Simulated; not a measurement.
# Fe2Rb2S4, BLYP with spin-orbit coupling: a self-consistent calculation at fixed positions

Program: an electronic-structure code (development build), plane waves with its own PAW datasets. The cell is strained, with displaced atoms. It was generated, and needn't be a real material.

## Input

Lengths are in Å, energies in eV and positions fractional. Keys for the starting density, mixing and convergence are left out.

```yaml
crystal:
  lattice:
    - [3.555504, 5.625338, 0.150388]
    - [3.711293, -5.721729, -0.080904]
    - [2.027146, -0.127705, -5.063658]
  atoms:
    - { symbol: Fe, position: [0.998615, 0.994249, 0.746251], spin: 4, spin_axis: [0.37155, -0.02341, -0.92812] }
    - { symbol: Fe, position: [0.998906, 0.99428, 0.24948], spin: 4, spin_axis: [0.37155, -0.02341, -0.92812] }
    - { symbol: Rb, position: [0.354139, 0.640248, 0.754891] }
    - { symbol: Rb, position: [0.643057, 0.355505, 0.252668] }
    - { symbol: S, position: [0.299922, 0.077219, 0.927249] }
    - { symbol: S, position: [0.917372, 0.70436, 0.565469] }
    - { symbol: S, position: [0.706412, 0.921397, 0.069661] }
    - { symbol: S, position: [0.077159, 0.294557, 0.424424] }
kpoints:
  mp_grid: { grid: [3, 3, 4], shift: [0.5, 0.5, 0.5] }
magnetization:
  noncollinear: true
  spin_orbit: true
scf:
  occupations: { method: fermi_dirac }
hamiltonian:
  pseudopotentials: { kind: paw_fr }
  xc: blyp
basis:
  ecutwfc: 420
```

## Result

- Free energy: -19170.8478 eV per cell, -2396.3560 eV per atom (its zero depends on the PAW datasets)
- Energy extrapolated to zero smearing: -19170.8339 eV per cell
- Valence electrons: 74
- k-points at the start of the run: 36
- Spin: spinor wavefunctions
- Total spin moment of the cell: about (0.0, 0.0, 0.0) μB

Electrons near each atom are the smooth valence density's integral over a sphere (radii in Å: Fe 1.40, Rb 1.40, S 1.32). The spheres may overlap, only waves up to 11 Å⁻¹ are summed, and the values aren't ionic charges. The spin moments are the program's own, under a smooth weight round each atom that overlaps its neighbours', so an atom can show some of a neighbour's spin and they needn't add up to the total.

| Atom | Electrons | Spin moment (x, y, z), μB |
|---|---|---|
| Fe 1 | 15.90 | -0.90, 0.34, 2.48 |
| Fe 2 | 15.99 | 0.89, -0.34, -2.45 |
| Rb 3 | 7.45 | 0.00, 0.00, 0.00 |
| Rb 4 | 7.46 | 0.00, 0.00, 0.00 |
| S 5 | 5.38 | 0.01, -0.01, -0.03 |
| S 6 | 5.46 | 0.03, -0.01, -0.08 |
| S 7 | 5.40 | 0.00, 0.01, 0.01 |
| S 8 | 5.39 | -0.02, 0.01, 0.06 |

Long-wave Fourier components of the smooth valence density, as its integral over the cell times exp(-iG·r), in electrons:

| h k l | d, Å | Re | Im |
|---|---|---|---|
| 0 1 0 | 5.840 | 25.9 | 0.93 |
| 1 0 0 | 5.787 | 25.8 | 0.34 |
| 1 -1 0 | 5.669 | 29.4 | -0.80 |
| 0 0 1 | 5.080 | -0.21 | -0.19 |
| 0 1 1 | 4.683 | -2.63 | 0.18 |
| 1 0 1 | 4.520 | 1.98 | -0.59 |
| 1 -1 -1 | 3.861 | 3.85 | 0.35 |
| 1 -1 1 | 3.709 | -4.61 | 0.29 |
| 1 1 1 | 3.453 | -0.29 | 0.10 |
| 1 1 0 | 3.386 | 24.8 | 1.25 |
| 1 0 -1 | 3.366 | -15.8 | -0.07 |
| 0 1 -1 | 3.323 | 14.9 | 0.13 |
| 1 -2 0 | 3.314 | 30.0 | -1.88 |
| 2 -1 0 | 3.286 | 30.1 | -0.05 |

This state isn't known to be the ground state.
